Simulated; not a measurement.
# Bi, r2SCAN: a self-consistent calculation at fixed positions

Program: an electronic-structure code (development build), plane waves with its own PAW datasets. The system is an isolated atom, molecule or cluster in a periodic box.

## Input

Lengths are in Å, energies in eV and positions fractional. Keys for the starting density, mixing and convergence are left out.

```yaml
crystal:
  lattice:
    - [8.483705, 0.0, 0.0]
    - [0.0, 10.350825, 0.0]
    - [0.0, 0.0, 9.456961]
  atoms:
    - { symbol: Bi, position: [0.713587, 0.495608, 0.610573] }
kpoints:
  mp_grid: { grid: [1, 1, 1], shift: [0.0, 0.0, 0.0] }
magnetization:
  spin_polarized: false
scf:
  occupations: { method: gaussian, width: 0.0235 }
  lower_state_search: "off"
hamiltonian:
  pseudopotentials: { kind: paw }
  xc: r2scan
basis:
  ecutwfc: 500
```

## Result

- Free energy: -12406.8052 eV per cell, -12406.8052 eV per atom (its zero depends on the PAW datasets)
- Energy extrapolated to zero smearing: -12406.7853 eV per cell
- Valence electrons: 15
- k-points at the start of the run: 1
- Spin: not polarised

Electrons near each atom are the smooth valence density's integral over a sphere (radii in Å: Bi 1.40). The spheres may overlap, only waves up to 11 Å⁻¹ are summed, and the values aren't ionic charges.

| Atom | Electrons |
|---|---|
| Bi 1 | 12.64 |

Long-wave Fourier components of the smooth valence density, as its integral over the cell times exp(-iG·r), in electrons:

| h k l | d, Å | Re | Im |
|---|---|---|---|
| 0 1 0 | 10.351 | -14.0 | -0.39 |
| 0 0 1 | 9.457 | -10.6 | 8.86 |
| 1 0 0 | 8.484 | -3.08 | 13.2 |
| 0 1 1 | 6.982 | 10.2 | -8.04 |
| 0 1 -1 | 6.982 | 9.75 | 8.59 |
| 1 1 0 | 6.561 | 3.24 | -12.4 |
| 1 -1 0 | 6.561 | 2.55 | -12.5 |
| 1 0 1 | 6.315 | -5.67 | -11.3 |
| 1 0 -1 | 6.315 | 10.1 | -7.61 |
| 1 1 1 | 5.391 | 5.05 | 10.8 |
| 1 1 -1 | 5.391 | -9.68 | 6.91 |
| 1 -1 1 | 5.391 | 5.64 | 10.5 |
| 1 -1 -1 | 5.391 | -9.29 | 7.43 |
| 0 2 0 | 5.175 | 11.7 | 0.64 |

This state isn't known to be the ground state.
